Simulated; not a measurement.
# Cl3ZrBr, r2SCAN: a self-consistent calculation at fixed positions

Program: an electronic-structure code (development build), plane waves with its own PAW datasets. The cell is a crystal's, with a point defect. It was generated, and needn't be a real material.

## Input

Lengths are in Å, energies in eV and positions fractional. Keys for the starting density, mixing and convergence are left out.

```yaml
crystal:
  lattice:
    - [4.984063, 0.003482, 0.007984]
    - [0.003482, 4.928955, -0.009676]
    - [0.007788, -0.009439, 4.846566]
  atoms:
    - { symbol: Cl, position: [0.002841, 0.484051, 0.492111] }
    - { symbol: Cl, position: [0.483332, 0.99129, 0.492498] }
    - { symbol: Cl, position: [0.501886, 0.500234, 0.01061] }
    - { symbol: Zr, position: [0.99669, 0.984476, 0.975954] }
    - { symbol: Br, position: [0.57438, 0.414853, 0.559446] }
kpoints:
  mp_grid: { grid: [4, 4, 4], shift: [0.0, 0.5, 0.0] }
magnetization:
  spin_polarized: false
scf:
  occupations: { method: fermi_dirac }
  lower_state_search: "off"
hamiltonian:
  pseudopotentials: { kind: paw }
  xc: r2scan
basis:
  ecutwfc: 500
```

## Result

- Free energy: -10232.5724 eV per cell, -2046.5145 eV per atom (its zero depends on the PAW datasets)
- Energy extrapolated to zero smearing: -10232.4267 eV per cell
- Valence electrons: 40
- k-points at the start of the run: 32
- Spin: not polarised

Electrons near each atom are the smooth valence density's integral over a sphere (radii in Å: Cl 1.28, Zr 1.40, Br 1.40). The spheres may overlap, only waves up to 11 Å⁻¹ are summed, and the values aren't ionic charges.

| Atom | Electrons |
|---|---|
| Cl 1 | 6.31 |
| Cl 2 | 6.32 |
| Cl 3 | 6.29 |
| Zr 4 | 9.67 |
| Br 5 | 6.60 |

Long-wave Fourier components of the smooth valence density, as its integral over the cell times exp(-iG·r), in electrons:

| h k l | d, Å | Re | Im |
|---|---|---|---|
| 1 0 0 | 4.984 | -1.18 | 1.76 |
| 0 1 0 | 4.929 | -1.07 | -1.85 |
| 0 0 1 | 4.846 | -1.45 | 2.17 |
| 1 1 0 | 3.507 | 6.24 | -0.03 |
| 1 -1 0 | 3.502 | 4.49 | -3.21 |
| 1 0 1 | 3.480 | 4.73 | -0.57 |
| 1 0 -1 | 3.469 | 6.02 | -0.91 |
| 0 1 -1 | 3.463 | 4.66 | 2.24 |
| 0 1 1 | 3.449 | 5.78 | 2.70 |
| 1 -1 1 | 2.845 | 14.6 | 2.60 |
| 1 1 -1 | 2.842 | 12.8 | -0.64 |
| 1 1 1 | 2.841 | 12.4 | 3.06 |
| 1 -1 -1 | 2.832 | 12.9 | -0.12 |
| 2 0 0 | 2.492 | 13.5 | -0.94 |

This state isn't known to be the ground state.
